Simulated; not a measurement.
# Be2Lu2P2, a composed functional: a self-consistent calculation at fixed positions

Program: an electronic-structure code (development build), plane waves with its own PAW datasets. The cell is a known structure type with other elements put in, then strained and with its atoms displaced. It was generated, and needn't be a real material.

## Input

Lengths are in Å, energies in eV and positions fractional. Keys for the starting density, mixing and convergence are left out.

```yaml
crystal:
  lattice:
    - [3.997944, -0.050359, -0.067713]
    - [-0.050359, 3.96348, -0.068789]
    - [-0.112924, -0.114718, 6.610641]
  atoms:
    - { symbol: Be, position: [0.995462, 0.003246, 0.999388] }
    - { symbol: Be, position: [0.495427, 0.51737, 0.992751] }
    - { symbol: Lu, position: [0.481378, 0.002917, 0.674338] }
    - { symbol: Lu, position: [0.003519, 0.529041, 0.326356] }
    - { symbol: P, position: [0.491294, 0.021737, 0.204139] }
    - { symbol: P, position: [0.034548, 0.501995, 0.761853] }
kpoints:
  mp_grid: { grid: [5, 5, 3], shift: [0.5, 0.0, 0.0] }
magnetization:
  spin_polarized: false
scf:
  occupations: { method: cold, width: 0.0321 }
  lower_state_search: "off"
hamiltonian:
  pseudopotentials: { kind: paw }
  xc:
    exchange: { pbe: { weight: 1.0, kappa: 0.69, mu: 0.2661 } }
    correlation: pbesol
basis:
  ecutwfc: 420
```

## Result

- Free energy: -31326.7567 eV per cell, -5221.1261 eV per atom (its zero depends on the PAW datasets)
- Energy extrapolated to zero smearing: -31326.7565 eV per cell
- Valence electrons: 64
- k-points at the start of the run: 38
- Spin: not polarised

Electrons near each atom are the smooth valence density's integral over a sphere (radii in Å: Be 1.31, Lu 1.40, P 1.39). The spheres may overlap, only waves up to 11 Å⁻¹ are summed, and the values aren't ionic charges.

| Atom | Electrons |
|---|---|
| Be 1 | 1.78 |
| Be 2 | 1.82 |
| Lu 3 | 22.94 |
| Lu 4 | 22.91 |
| P 5 | 4.57 |
| P 6 | 4.59 |

Long-wave Fourier components of the smooth valence density, as its integral over the cell times exp(-iG·r), in electrons:

| h k l | d, Å | Re | Im |
|---|---|---|---|
| 0 0 1 | 6.605 | -16.4 | 0.29 |
| 1 0 0 | 3.995 | 0.07 | -3.57 |
| 0 1 0 | 3.961 | 0.29 | 2.97 |
| 1 0 -1 | 3.472 | -2.62 | 29.5 |
| 0 1 -1 | 3.451 | -2.53 | -29.5 |
| 1 0 1 | 3.367 | 1.31 | -26.9 |
| 0 1 1 | 3.345 | 3.31 | 26.4 |
| 0 0 2 | 3.302 | -23.5 | -0.71 |
| 1 -1 0 | 2.850 | -35.1 | -4.79 |
| 1 1 0 | 2.777 | -34.3 | 2.14 |
| 1 -1 1 | 2.618 | 13.7 | 2.01 |
| 1 -1 -1 | 2.616 | 15.3 | 2.25 |
| 1 1 -1 | 2.606 | 10.4 | -0.47 |
| 1 0 -2 | 2.590 | 1.10 | -24.6 |

This state isn't known to be the ground state.
